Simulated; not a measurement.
# Er4P8Pt4, r2SCAN: a self-consistent calculation at fixed positions

Program: an electronic-structure code (development build), plane waves with its own PAW datasets. The cell is a known structure type with other elements put in, at an estimated volume. It was generated, and needn't be a real material.

## Input

Lengths are in Å, energies in eV and positions fractional. Keys for the starting density, mixing and convergence are left out.

```yaml
crystal:
  lattice:
    - [3.72895186, 0.0, 0.0]
    - [0.0, 19.19756489, 0.0]
    - [-0.0058477, 0.0, 3.71997058]
  atoms:
    - { symbol: Er, position: [0.2305, 0.11717, 0.7509] }
    - { symbol: Er, position: [0.2695, 0.61717, 0.7491] }
    - { symbol: Er, position: [0.7695, 0.88283, 0.2491] }
    - { symbol: Er, position: [0.7305, 0.38283, 0.2509] }
    - { symbol: P, position: [0.289, 0.9989, 0.245] }
    - { symbol: P, position: [0.211, 0.4989, 0.255] }
    - { symbol: P, position: [0.711, 0.0011, 0.755] }
    - { symbol: P, position: [0.789, 0.5011, 0.745] }
    - { symbol: Pt, position: [0.2301, 0.2514, 0.2512] }
    - { symbol: Pt, position: [0.2699, 0.7514, 0.2488] }
    - { symbol: Pt, position: [0.7699, 0.7486, 0.7488] }
    - { symbol: Pt, position: [0.7301, 0.2486, 0.7512] }
    - { symbol: P, position: [0.2309, 0.3302, 0.7522] }
    - { symbol: P, position: [0.2691, 0.8302, 0.7478] }
    - { symbol: P, position: [0.7691, 0.6698, 0.2478] }
    - { symbol: P, position: [0.7309, 0.1698, 0.2522] }
kpoints:
  mp_grid: { grid: [5, 1, 5], shift: [0.0, 0.5, 0.5] }
magnetization:
  spin_polarized: false
scf:
  occupations: { method: fermi_dirac }
  lower_state_search: standard
hamiltonian:
  pseudopotentials: { kind: paw }
  xc: r2scan
basis:
  ecutwfc: 500
```

## Result

- Free energy: -104621.0711 eV per cell, -6538.8169 eV per atom (its zero depends on the PAW datasets)
- Energy extrapolated to zero smearing: -104620.3626 eV per cell
- Valence electrons: 200
- k-points at the start of the run: 13
- Spin: not polarised

Electrons near each atom are the smooth valence density's integral over a sphere (radii in Å: Er 1.40, P 1.39, Pt 1.40). The spheres may overlap, only waves up to 11 Å⁻¹ are summed, and the values aren't ionic charges.

| Atom | Electrons |
|---|---|
| Er 1 | 20.14 |
| Er 2 | 20.14 |
| Er 3 | 20.14 |
| Er 4 | 20.14 |
| P 5 | 4.52 |
| P 6 | 4.52 |
| P 7 | 4.52 |
| P 8 | 4.52 |
| Pt 9 | 17.57 |
| Pt 10 | 17.57 |
| Pt 11 | 17.57 |
| Pt 12 | 17.57 |
| P 13 | 5.12 |
| P 14 | 5.12 |
| P 15 | 5.12 |
| P 16 | 5.12 |

Long-wave Fourier components of the smooth valence density, as its integral over the cell times exp(-iG·r), in electrons:

| h k l | d, Å | Re | Im |
|---|---|---|---|
| 0 2 0 | 9.599 | -51.4 | 0.00 |
| 0 4 0 | 4.799 | -5.83 | 0.00 |
| 1 1 0 | 3.660 | 2.85 | 0.00 |
| 1 -1 0 | 3.660 | 2.85 | 0.00 |
| 0 1 1 | 3.652 | 0.53 | 0.00 |
| 0 1 -1 | 3.652 | 0.53 | 0.00 |
| 1 2 0 | 3.476 | -53.8 | 0.00 |
| 1 -2 0 | 3.476 | 53.8 | 0.00 |
| 0 2 1 | 3.469 | 56.1 | 0.00 |
| 0 2 -1 | 3.469 | -56.1 | 0.00 |
| 1 3 0 | 3.222 | -5.23 | 0.00 |
| 1 -3 0 | 3.222 | -5.23 | 0.00 |
| 0 3 1 | 3.216 | 0.16 | 0.00 |
| 0 3 -1 | 3.216 | 0.16 | 0.00 |

This state isn't known to be the ground state.
